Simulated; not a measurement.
# SrSnHP, a composed functional: a self-consistent calculation at fixed positions

Program: an electronic-structure code (development build), plane waves with its own PAW datasets. The cell is a known structure type with other elements put in, then strained and with its atoms displaced. It was generated, and needn't be a real material.

## Input

Lengths are in Å, energies in eV and positions fractional. Keys for the starting density, mixing and convergence are left out.

```yaml
crystal:
  lattice:
    - [4.430543, 0.008385, -0.034642]
    - [-2.20801, 3.839257, 0.005596]
    - [-0.040116, -0.015679, 5.171316]
  atoms:
    - { symbol: Sr, position: [0.949131, 0.981317, 0.992132] }
    - { symbol: Sn, position: [0.313726, 0.705746, 0.420337] }
    - { symbol: H, position: [0.647217, 0.34291, 0.975092] }
    - { symbol: P, position: [0.635243, 0.288698, 0.600008] }
kpoints:
  mp_grid: { grid: [5, 5, 4], shift: [0.0, 0.0, 0.0] }
magnetization:
  spin_polarized: false
scf:
  occupations: { method: tetrahedron }
  lower_state_search: "off"
hamiltonian:
  pseudopotentials: { kind: paw }
  xc:
    exchange: { pbe: { weight: 1.0, kappa: 0.991, mu: 0.1467 } }
    correlation: pbe
basis:
  ecutwfc: 420
```

## Result

- Free energy: -10222.4577 eV per cell, -2555.6144 eV per atom (its zero depends on the PAW datasets)
- Valence electrons: 30
- k-points at the start of the run: 51
- Spin: not polarised

Electrons near each atom are the smooth valence density's integral over a sphere (radii in Å: Sr 1.40, Sn 1.40, H 0.66, P 1.39). The spheres may overlap, only waves up to 11 Å⁻¹ are summed, and the values aren't ionic charges.

| Atom | Electrons |
|---|---|
| Sr 1 | 8.04 |
| Sn 2 | 12.29 |
| H 3 | 0.59 |
| P 4 | 4.40 |

Long-wave Fourier components of the smooth valence density, as its integral over the cell times exp(-iG·r), in electrons:

| h k l | d, Å | Re | Im |
|---|---|---|---|
| 0 0 1 | 5.171 | -4.66 | -2.90 |
| 1 0 0 | 3.845 | -0.51 | -4.47 |
| 0 1 0 | 3.843 | 2.06 | 6.78 |
| 1 -1 0 | 3.832 | -3.66 | 4.35 |
| 1 0 -1 | 3.110 | 12.7 | 6.65 |
| 1 -1 -1 | 3.094 | 7.53 | -5.79 |
| 0 1 -1 | 3.094 | 1.71 | -6.65 |
| 0 1 1 | 3.076 | 11.6 | -4.49 |
| 1 -1 1 | 3.063 | 14.2 | -0.35 |
| 1 0 1 | 3.061 | 3.21 | 8.65 |
| 0 0 2 | 2.585 | 8.45 | 5.27 |
| 1 1 0 | 2.222 | 9.60 | 0.82 |
| 2 -1 0 | 2.215 | 8.82 | 4.48 |
| 1 -2 0 | 2.214 | 8.76 | 3.58 |

This state isn't known to be the ground state.
